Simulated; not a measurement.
# Ti8O24Ca8, PBE +U: a self-consistent calculation at fixed positions

Program: an electronic-structure code (development build), plane waves with its own PAW datasets. The cell is a crystal's, with a point defect. It was generated, and needn't be a real material. It carries a charge of -1 e.

## Input

Lengths are in Å, energies in eV and positions fractional. Keys for the starting density, mixing and convergence are left out.

```yaml
crystal:
  lattice:
    - [7.67402205, 0.0, 0.0]
    - [0.0, 7.67402205, 0.0]
    - [0.0, 0.0, 7.67402205]
  atoms:
    - { symbol: Ti, position: [0.0, 0.0, 0.0], spin: 1.0 }
    - { symbol: Ti, position: [0.0, 0.0, 0.5] }
    - { symbol: Ti, position: [0.0, 0.5, 0.0] }
    - { symbol: Ti, position: [0.0, 0.5, 0.5] }
    - { symbol: Ti, position: [0.5, 0.0, 0.0] }
    - { symbol: Ti, position: [0.5, 0.0, 0.5] }
    - { symbol: Ti, position: [0.5, 0.5, 0.0] }
    - { symbol: Ti, position: [0.5, 0.5, 0.5] }
    - { symbol: O, position: [0.265382772, 0.0, 0.0] }
    - { symbol: O, position: [0.25, 0.0, 0.5] }
    - { symbol: O, position: [0.25, 0.5, 0.0] }
    - { symbol: O, position: [0.25, 0.5, 0.5] }
    - { symbol: O, position: [0.734617228, 0.0, 0.0] }
    - { symbol: O, position: [0.75, 0.0, 0.5] }
    - { symbol: O, position: [0.75, 0.5, 0.0] }
    - { symbol: O, position: [0.75, 0.5, 0.5] }
    - { symbol: O, position: [0.0, 0.265382772, 0.0] }
    - { symbol: O, position: [0.0, 0.25, 0.5] }
    - { symbol: O, position: [0.0, 0.734617228, 0.0] }
    - { symbol: O, position: [0.0, 0.75, 0.5] }
    - { symbol: O, position: [0.5, 0.25, 0.0] }
    - { symbol: O, position: [0.5, 0.25, 0.5] }
    - { symbol: O, position: [0.5, 0.75, 0.0] }
    - { symbol: O, position: [0.5, 0.75, 0.5] }
    - { symbol: O, position: [0.0, 0.0, 0.265382772] }
    - { symbol: O, position: [0.0, 0.0, 0.734617228] }
    - { symbol: O, position: [0.0, 0.5, 0.25] }
    - { symbol: O, position: [0.0, 0.5, 0.75] }
    - { symbol: O, position: [0.5, 0.0, 0.25] }
    - { symbol: O, position: [0.5, 0.0, 0.75] }
    - { symbol: O, position: [0.5, 0.5, 0.25] }
    - { symbol: O, position: [0.5, 0.5, 0.75] }
    - { symbol: Ca, position: [0.25, 0.25, 0.25] }
    - { symbol: Ca, position: [0.25, 0.25, 0.75] }
    - { symbol: Ca, position: [0.25, 0.75, 0.25] }
    - { symbol: Ca, position: [0.25, 0.75, 0.75] }
    - { symbol: Ca, position: [0.75, 0.25, 0.25] }
    - { symbol: Ca, position: [0.75, 0.25, 0.75] }
    - { symbol: Ca, position: [0.75, 0.75, 0.25] }
    - { symbol: Ca, position: [0.75, 0.75, 0.75] }
kpoints:
  mp_grid: { grid: [3, 3, 3], shift: [0.5, 0.5, 0.5] }
magnetization:
  spin_polarized: true
scf:
  occupations: { method: fermi_dirac, width: 0.0673 }
hamiltonian:
  pseudopotentials: { kind: paw }
  xc: pbe
  hubbard:
    projectors: all-electron-ortho-atomic
    sites: [{ species: Ti, l: d, u_eff: 3.95 }]
basis:
  ecutwfc: 420
total_charge: -1
```

## Result

- Free energy: -48173.1231 eV per cell, -1204.3281 eV per atom (its zero depends on the PAW datasets)
- Energy extrapolated to zero smearing: -48173.1231 eV per cell
- Valence electrons: 321
- k-points at the start of the run: 14 (the crystal's symmetry wasn't imposed)
- Spin: collinear

Electrons near each atom are the smooth valence density's integral over a sphere (radii in Å: Ti 1.40, O 0.95, Ca 1.40). The spheres may overlap, only waves up to 11 Å⁻¹ are summed, and the values aren't ionic charges. The spin moments are the program's own, from other spheres that don't overlap.

| Atom | Electrons | Spin moment, μB |
|---|---|---|
| Ti 1 | 11.53 | 0.67 |
| Ti 2 | 12.86 | 0.01 |
| Ti 3 | 12.86 | 0.02 |
| Ti 4 | 12.34 | 0.01 |
| Ti 5 | 12.86 | 0.01 |
| Ti 6 | 12.34 | 0.00 |
| Ti 7 | 12.34 | 0.01 |
| Ti 8 | 12.33 | 0.00 |
| O 9 | 5.81 | -0.01 |
| O 10 | 5.79 | 0.00 |
| O 11 | 5.79 | 0.00 |
| O 12 | 5.79 | 0.00 |
| O 13 | 5.81 | -0.01 |
| O 14 | 5.79 | 0.00 |
| O 15 | 5.79 | 0.00 |
| O 16 | 5.79 | 0.00 |
| O 17 | 5.81 | 0.00 |
| O 18 | 5.79 | 0.00 |
| O 19 | 5.81 | 0.00 |
| O 20 | 5.79 | 0.00 |
| O 21 | 5.79 | 0.00 |
| O 22 | 5.79 | 0.00 |
| O 23 | 5.79 | 0.00 |
| O 24 | 5.79 | 0.00 |
| O 25 | 5.81 | -0.01 |
| O 26 | 5.81 | -0.01 |
| O 27 | 5.79 | 0.00 |
| O 28 | 5.79 | 0.00 |
| O 29 | 5.79 | 0.00 |
| O 30 | 5.79 | 0.00 |
| O 31 | 5.79 | 0.00 |
| O 32 | 5.79 | 0.00 |
| Ca 33 | 8.39 | 0.00 |
| Ca 34 | 8.39 | 0.00 |
| Ca 35 | 8.39 | 0.00 |
| Ca 36 | 8.39 | 0.00 |
| Ca 37 | 8.39 | 0.00 |
| Ca 38 | 8.39 | 0.00 |
| Ca 39 | 8.39 | 0.00 |
| Ca 40 | 8.39 | 0.00 |

Long-wave Fourier components of the smooth valence density, as the integral over the cell of the density times exp(-iG·r), in electrons:

| h k l | d, Å | Re | Im |
|---|---|---|---|
| 0 0 1 | 7.674 | -1.02 | 0.00 |
| 0 1 0 | 7.674 | -1.05 | 0.00 |
| 1 0 0 | 7.674 | -1.02 | 0.00 |
| 0 1 1 | 5.426 | -2.15 | 0.00 |
| 0 1 -1 | 5.426 | -2.15 | 0.00 |
| 1 0 1 | 5.426 | -2.15 | 0.00 |
| 1 0 -1 | 5.426 | -2.11 | 0.00 |
| 1 1 0 | 5.426 | -2.15 | 0.00 |
| 1 -1 0 | 5.426 | -2.15 | 0.00 |
| 1 1 1 | 4.431 | -3.10 | 0.00 |
| 1 1 -1 | 4.431 | -3.06 | 0.00 |
| 1 -1 1 | 4.431 | -3.10 | 0.00 |
| 1 -1 -1 | 4.431 | -3.06 | 0.00 |
| 0 0 2 | 3.837 | 55.2 | 0.00 |

This state isn't known to be the ground state.
